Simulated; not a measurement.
# Mg4Pt2Si2, a composed functional: a self-consistent calculation at fixed positions

Program: an electronic-structure code (development build), plane waves with its own PAW datasets. The cell matches entry 9007784 of the Crystallography Open Database, at 0.989 times its volume per atom.

## Input

Lengths are in Å, energies in eV and positions fractional. Keys for the starting density, mixing and convergence are left out.

```yaml
crystal:
  lattice:
    - [2.119022, 3.670252, 0.0]
    - [-2.119022, 3.670252, 0.0]
    - [0.0, 0.0, 8.50996]
  atoms:
    - { symbol: Mg, position: [0.33333, 0.33334, 0.5782] }
    - { symbol: Mg, position: [0.66666, 0.66667, 0.0782] }
    - { symbol: Mg, position: [0.33333, 0.33334, 0.9218] }
    - { symbol: Mg, position: [0.66667, 0.66667, 0.4218] }
    - { symbol: Pt, position: [0.33333, 0.33334, 0.25] }
    - { symbol: Pt, position: [0.66666, 0.66667, 0.75] }
    - { symbol: Si, position: [0.0, 0.0, 0.25] }
    - { symbol: Si, position: [0.0, 0.0, 0.75] }
kpoints:
  mp_grid: { grid: [3, 3, 1], shift: [0, 0, 0] }
magnetization:
  spin_polarized: false
scf:
  occupations: { method: fermi_dirac }
hamiltonian:
  pseudopotentials: { kind: paw }
  xc: { preset: r2scan0, exx: 0.082 }
basis:
  ecutwfc: 500
```

## Result

The hybrid ran on the mesh above. Its free energy and density were then corrected to a 5×5×2 mesh, by adding the change that an r2SCAN run showed between the two meshes.

- Free energy: -34060.0394 eV per cell, -4257.5049 eV per atom (its zero depends on the PAW datasets)
- Valence electrons: 84
- k-points at the start of the run: 3
- Spin: not polarised

Electrons near each atom are the smooth valence density's integral over a sphere (radii in Å: Mg 1.40, Pt 1.40, Si 1.40). The spheres may overlap, only waves up to 11 Å⁻¹ are summed, and the values aren't ionic charges.

| Atom | Electrons |
|---|---|
| Mg 1 | 9.12 |
| Mg 2 | 9.12 |
| Mg 3 | 9.12 |
| Mg 4 | 9.12 |
| Pt 5 | 17.31 |
| Pt 6 | 17.31 |
| Si 7 | 3.55 |
| Si 8 | 3.55 |

Long-wave Fourier components of the smooth valence density, as its integral over the cell times exp(-iG·r), in electrons:

| h k l | d, Å | Re | Im |
|---|---|---|---|
| 0 0 2 | 4.255 | -14.1 | 0.00 |
| 0 1 0 | 3.670 | -24.9 | 0.00 |
| 1 0 0 | 3.670 | -24.9 | 0.00 |
| 1 1 0 | 3.670 | -24.9 | 0.00 |
| 0 1 1 | 3.370 | -8.67 | 0.00 |
| 0 1 -1 | 3.370 | 8.67 | 0.00 |
| 1 0 1 | 3.370 | -8.67 | 0.00 |
| 1 0 -1 | 3.370 | 8.67 | 0.00 |
| 1 1 1 | 3.370 | 8.67 | 0.00 |
| 1 1 -1 | 3.370 | -8.67 | 0.00 |
| 0 1 2 | 2.779 | 0.85 | 0.00 |
| 0 1 -2 | 2.779 | 0.85 | 0.00 |
| 1 0 2 | 2.779 | 0.85 | 0.00 |
| 1 0 -2 | 2.779 | 0.85 | 0.00 |

This state isn't known to be the ground state.
